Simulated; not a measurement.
# InLuPd2, r2SCAN: a self-consistent calculation at fixed positions

Program: an electronic-structure code (development build), plane waves with its own PAW datasets. The cell is a known structure type with other elements put in, at an estimated volume. It was generated, and needn't be a real material.

## Input

Lengths are in Å, energies in eV and positions fractional. Keys for the starting density, mixing and convergence are left out.

```yaml
crystal:
  lattice:
    - [0.0, 3.26178, 3.26178]
    - [3.26178, 0.0, 3.26178]
    - [3.26178, 3.26178, 0.0]
  atoms:
    - { symbol: In, position: [0.0, 0.0, 0.0] }
    - { symbol: Lu, position: [0.5, 0.5, 0.5] }
    - { symbol: Pd, position: [0.25, 0.25, 0.25] }
    - { symbol: Pd, position: [0.75, 0.75, 0.75] }
kpoints:
  mp_grid: { grid: [5, 5, 5], shift: [0.0, 0.0, 0.0] }
magnetization:
  spin_polarized: false
scf:
  occupations: { method: methfessel_paxton, width: 0.0553 }
  lower_state_search: "off"
hamiltonian:
  pseudopotentials: { kind: paw }
  xc: r2scan
basis:
  ecutwfc: 500
```

## Result

- Free energy: -34330.4461 eV per cell, -8582.6115 eV per atom (its zero depends on the PAW datasets)
- Energy extrapolated to zero smearing: -34330.4465 eV per cell
- Valence electrons: 74
- k-points at the start of the run: 10
- Spin: not polarised

Electrons near each atom are the smooth valence density's integral over a sphere (radii in Å: In 1.40, Lu 1.40, Pd 1.40). The spheres may overlap, only waves up to 11 Å⁻¹ are summed, and the values aren't ionic charges.

| Atom | Electrons |
|---|---|
| In 1 | 11.68 |
| Lu 2 | 23.00 |
| Pd 3 | 17.49 |
| Pd 4 | 17.49 |

Long-wave Fourier components of the smooth valence density, as its integral over the cell times exp(-iG·r), in electrons:

| h k l | d, Å | Re | Im |
|---|---|---|---|
| 0 0 1 | 3.766 | -10.3 | 0.00 |
| 0 1 0 | 3.766 | -10.3 | 0.00 |
| 1 0 0 | 3.766 | -10.3 | 0.00 |
| 1 1 1 | 3.766 | -10.3 | 0.00 |
| 0 1 1 | 3.262 | 1.23 | 0.00 |
| 1 0 1 | 3.262 | 1.23 | 0.00 |
| 1 1 0 | 3.262 | 1.23 | 0.00 |
| 0 1 -1 | 2.306 | 38.0 | 0.00 |
| 1 0 -1 | 2.306 | 38.0 | 0.00 |
| 1 1 2 | 2.306 | 38.0 | 0.00 |
| 1 2 1 | 2.306 | 38.0 | 0.00 |
| 1 -1 0 | 2.306 | 38.0 | 0.00 |
| 2 1 1 | 2.306 | 38.0 | 0.00 |
| 0 1 2 | 1.967 | -7.72 | 0.00 |

This state isn't known to be the ground state.
